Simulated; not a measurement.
# V2F6K2, r2SCAN: a self-consistent calculation at fixed positions

Program: an electronic-structure code (development build), plane waves with its own PAW datasets. The cell matches entry 4344527 of the Crystallography Open Database, at 1.048 times its volume per atom.

## Input

Lengths are in Å, energies in eV and positions fractional. Keys for the starting density, mixing and convergence are left out.

```yaml
crystal:
  lattice:
    - [4.19571986, 4.19571986, 0.0]
    - [0.0, 4.19571986, 4.19571986]
    - [4.19571986, 0.0, 4.19571986]
  atoms:
    - { symbol: V, position: [0.25, 0.25, 0.25], spin: 2.0 }
    - { symbol: V, position: [0.75, 0.75, 0.75], spin: -2.0 }
    - { symbol: F, position: [0.0, 0.5, 0.5], spin: 0.0 }
    - { symbol: F, position: [0.5, 0.0, 0.0], spin: 0.0 }
    - { symbol: F, position: [0.0, 0.5, 0.0], spin: 0.0 }
    - { symbol: F, position: [0.5, 0.0, 0.5], spin: 0.0 }
    - { symbol: F, position: [0.0, 0.0, 0.5], spin: 0.0 }
    - { symbol: F, position: [0.5, 0.5, 0.0], spin: 0.0 }
    - { symbol: K, position: [0.0, 0.0, 0.0], spin: 0.0 }
    - { symbol: K, position: [0.5, 0.5, 0.5], spin: 0.0 }
kpoints:
  mp_grid: { grid: [4, 4, 4], shift: [0.0, 0.0, 0.0] }
magnetization:
  spin_polarized: true
scf:
  occupations: { method: methfessel_paxton, width: 0.0573 }
hamiltonian:
  pseudopotentials: { kind: paw }
  xc: r2scan
basis:
  ecutwfc: 500
```

## Result

- Free energy: -13791.1115 eV per cell, -1379.1112 eV per atom (its zero depends on the PAW datasets)
- Energy extrapolated to zero smearing: -13791.1115 eV per cell
- Valence electrons: 86
- k-points at the start of the run: 8
- Spin: collinear
- Total spin moment of the cell: about 0.0 μB

Electrons near each atom are the smooth valence density's integral over a sphere (radii in Å: V 1.40, F 0.96, K 1.40). The spheres may overlap, only waves up to 11 Å⁻¹ are summed, and the values aren't ionic charges. The spin moments are the program's own, from other spheres that don't overlap.

| Atom | Electrons | Spin moment, μB |
|---|---|---|
| V 1 | 12.19 | 2.28 |
| V 2 | 12.19 | -2.28 |
| F 3 | 6.75 | 0.00 |
| F 4 | 6.75 | 0.00 |
| F 5 | 6.75 | 0.00 |
| F 6 | 6.75 | 0.00 |
| F 7 | 6.75 | 0.00 |
| F 8 | 6.75 | 0.00 |
| K 9 | 7.81 | 0.00 |
| K 10 | 7.81 | 0.00 |

Long-wave Fourier components of the smooth valence density, as its integral over the cell times exp(-iG·r), in electrons:

| h k l | d, Å | Re | Im |
|---|---|---|---|
| 0 1 1 | 4.196 | -19.8 | 0.00 |
| 1 0 1 | 4.196 | -19.8 | 0.00 |
| 1 1 0 | 4.196 | -19.8 | 0.00 |
| 0 1 -1 | 2.967 | 15.6 | 0.00 |
| 1 0 -1 | 2.967 | 15.6 | 0.00 |
| 1 1 2 | 2.967 | 15.6 | 0.00 |
| 1 2 1 | 2.967 | 15.6 | 0.00 |
| 1 -1 0 | 2.967 | 15.6 | 0.00 |
| 2 1 1 | 2.967 | 15.6 | 0.00 |
| 0 0 2 | 2.422 | 22.5 | 0.00 |
| 0 2 0 | 2.422 | 22.5 | 0.00 |
| 2 0 0 | 2.422 | 22.5 | 0.00 |
| 2 2 2 | 2.422 | 22.5 | 0.00 |
| 0 2 2 | 2.098 | 44.0 | 0.00 |

This state isn't known to be the ground state.
